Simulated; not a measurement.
# Bi4C10Ge2, a composed functional: a self-consistent calculation at fixed positions

Program: an electronic-structure code (development build), plane waves with its own PAW datasets. The cell is a known structure type with other elements put in, at an estimated volume, with no exact symmetry. It was generated, and needn't be a real material.

## Input

Lengths are in Å, energies in eV and positions fractional. Keys for the starting density, mixing and convergence are left out.

```yaml
crystal:
  lattice:
    - [-0.04730833, 5.65910247, 0.07409861]
    - [8.0455436, -2.89701713, -0.14593186]
    - [0.07472403, -0.07251999, -5.30861463]
  atoms:
    - { symbol: Bi, position: [0.390782, 0.327284, 0.746193] }
    - { symbol: Bi, position: [0.604174, 0.66586, 0.251396] }
    - { symbol: Bi, position: [0.062407, 0.660399, 0.747244] }
    - { symbol: Bi, position: [0.938032, 0.3312, 0.254624] }
    - { symbol: C, position: [0.570941, 0.000851, 0.457917] }
    - { symbol: C, position: [0.425606, 0.999432, 0.973026] }
    - { symbol: C, position: [0.267333, 0.188689, 0.327021] }
    - { symbol: C, position: [0.734337, 0.809004, 0.824041] }
    - { symbol: C, position: [0.066958, 0.805325, 0.332066] }
    - { symbol: C, position: [0.946029, 0.199016, 0.827937] }
    - { symbol: Ge, position: [0.682398, 0.000573, 0.789136] }
    - { symbol: Ge, position: [0.306205, 0.992221, 0.294083] }
    - { symbol: C, position: [0.732579, 0.509314, 0.534191] }
    - { symbol: C, position: [0.269389, 0.501346, 0.034686] }
    - { symbol: C, position: [0.235663, 0.496004, 0.5174] }
    - { symbol: C, position: [0.774027, 0.511084, 0.027554] }
kpoints:
  mp_grid: { grid: [4, 3, 4], shift: [0.5, 0.5, 0.0] }
magnetization:
  spin_polarized: false
scf:
  occupations: { method: cold, width: 0.1368 }
  lower_state_search: "off"
hamiltonian:
  pseudopotentials: { kind: paw }
  xc: { exchange: { b88: 0.63, slater: 0.37 }, correlation: lyp }
basis:
  ecutwfc: 420
```

## Result

- Free energy: -59969.6445 eV per cell, -3748.1028 eV per atom (its zero depends on the PAW datasets)
- Energy extrapolated to zero smearing: -59969.6353 eV per cell
- Valence electrons: 128
- k-points at the start of the run: 24
- Spin: not polarised

Electrons near each atom are the smooth valence density's integral over a sphere (radii in Å: Bi 1.40, C 1.06, Ge 1.40). The spheres may overlap, only waves up to 11 Å⁻¹ are summed, and the values aren't ionic charges.

| Atom | Electrons |
|---|---|
| Bi 1 | 12.91 |
| Bi 2 | 12.98 |
| Bi 3 | 12.98 |
| Bi 4 | 12.92 |
| C 5 | 3.88 |
| C 6 | 3.78 |
| C 7 | 3.56 |
| C 8 | 3.57 |
| C 9 | 3.68 |
| C 10 | 3.52 |
| Ge 11 | 14.63 |
| Ge 12 | 15.02 |
| C 13 | 3.59 |
| C 14 | 3.53 |
| C 15 | 3.56 |
| C 16 | 3.53 |

Long-wave Fourier components of the smooth valence density, as its integral over the cell times exp(-iG·r), in electrons:

| h k l | d, Å | Re | Im |
|---|---|---|---|
| 0 1 0 | 8.019 | -2.80 | 0.35 |
| 1 -1 0 | 5.362 | -6.78 | 0.15 |
| 1 0 0 | 5.308 | -6.29 | -0.98 |
| 0 0 1 | 5.306 | -1.41 | -0.39 |
| 0 1 1 | 4.481 | 0.98 | -0.10 |
| 0 1 -1 | 4.370 | -0.82 | 0.23 |
| 0 2 0 | 4.009 | 10.5 | -0.56 |
| 1 -2 0 | 3.917 | -21.0 | 0.13 |
| 1 1 0 | 3.854 | -21.1 | -0.83 |
| 1 -1 -1 | 3.838 | 6.38 | 6.64 |
| 1 0 -1 | 3.782 | 6.49 | 6.58 |
| 1 0 1 | 3.723 | -6.77 | 6.10 |
| 1 -1 1 | 3.709 | -6.48 | 6.22 |
| 0 2 1 | 3.242 | 1.19 | -0.83 |

This state isn't known to be the ground state.
